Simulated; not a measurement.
# O6I2K6F2, PBEsol: a self-consistent calculation at fixed positions

Program: an electronic-structure code (development build), plane waves with its own PAW datasets. The cell is a known structure type with other elements put in, then strained and with its atoms displaced. It was generated, and needn't be a real material.

## Input

Lengths are in Å, energies in eV and positions fractional. Keys for the starting density, mixing and convergence are left out.

```yaml
crystal:
  lattice:
    - [4.01783, 2.327703, 5.911368]
    - [-4.011207, 2.313754, 5.91234]
    - [-0.008768, -4.628786, 5.906888]
  atoms:
    - { symbol: O, position: [0.950087, 0.742082, 0.556396] }
    - { symbol: O, position: [0.577094, 0.930519, 0.74338] }
    - { symbol: O, position: [0.749648, 0.567207, 0.933169] }
    - { symbol: O, position: [0.075719, 0.260341, 0.42001] }
    - { symbol: O, position: [0.432636, 0.078957, 0.24127] }
    - { symbol: O, position: [0.241584, 0.429736, 0.073878] }
    - { symbol: I, position: [0.995849, 0.992753, 0.996249] }
    - { symbol: I, position: [0.501428, 0.499902, 0.506222] }
    - { symbol: K, position: [0.318383, 0.7264, 0.193782] }
    - { symbol: K, position: [0.169515, 0.328179, 0.749428] }
    - { symbol: K, position: [0.744524, 0.168499, 0.320187] }
    - { symbol: K, position: [0.687839, 0.240578, 0.824079] }
    - { symbol: K, position: [0.824483, 0.695791, 0.245018] }
    - { symbol: K, position: [0.237939, 0.804744, 0.706185] }
    - { symbol: F, position: [0.755401, 0.743846, 0.753278] }
    - { symbol: F, position: [0.257962, 0.254886, 0.25212] }
kpoints:
  mp_grid: { grid: [3, 3, 3], shift: [0.5, 0.5, 0.0] }
magnetization:
  spin_polarized: false
scf:
  occupations: { method: gaussian, width: 0.0256 }
  lower_state_search: "off"
hamiltonian:
  pseudopotentials: { kind: paw }
  xc: pbesol
basis:
  ecutwfc: 420
```

## Result

- Free energy: -28901.8469 eV per cell, -1806.3654 eV per atom (its zero depends on the PAW datasets)
- Energy extrapolated to zero smearing: -28901.8408 eV per cell
- Valence electrons: 138
- k-points at the start of the run: 14
- Spin: not polarised

Electrons near each atom are the smooth valence density's integral over a sphere (radii in Å: O 0.95, I 1.40, K 1.40, F 0.96). The spheres may overlap, only waves up to 11 Å⁻¹ are summed, and the values aren't ionic charges.

| Atom | Electrons |
|---|---|
| O 1 | 5.46 |
| O 2 | 5.54 |
| O 3 | 5.59 |
| O 4 | 5.61 |
| O 5 | 5.61 |
| O 6 | 5.60 |
| I 7 | 15.50 |
| I 8 | 15.42 |
| K 9 | 7.95 |
| K 10 | 7.95 |
| K 11 | 7.95 |
| K 12 | 7.99 |
| K 13 | 8.00 |
| K 14 | 8.00 |
| F 15 | 6.87 |
| F 16 | 7.07 |

Long-wave Fourier components of the smooth valence density, as its integral over the cell times exp(-iG·r), in electrons:

| h k l | d, Å | Re | Im |
|---|---|---|---|
| 1 0 0 | 6.482 | 1.86 | 0.37 |
| 0 0 1 | 6.467 | 0.96 | 0.15 |
| 0 1 0 | 6.466 | -1.80 | 1.34 |
| 1 1 1 | 5.910 | 2.81 | 1.90 |
| 0 1 1 | 5.474 | 7.80 | 0.16 |
| 1 1 0 | 5.473 | 7.54 | 6.15 |
| 1 0 1 | 5.463 | 7.46 | 1.87 |
| 1 0 -1 | 4.019 | 24.3 | -0.21 |
| 1 -1 0 | 4.014 | 22.9 | 1.31 |
| 0 1 -1 | 4.007 | 24.9 | 0.59 |
| 2 1 1 | 3.740 | 43.9 | 0.94 |
| 1 2 1 | 3.737 | 44.1 | 1.62 |
| 1 1 2 | 3.735 | 42.9 | 0.57 |
| 1 -1 -1 | 3.416 | -0.22 | 0.93 |

This state isn't known to be the ground state.
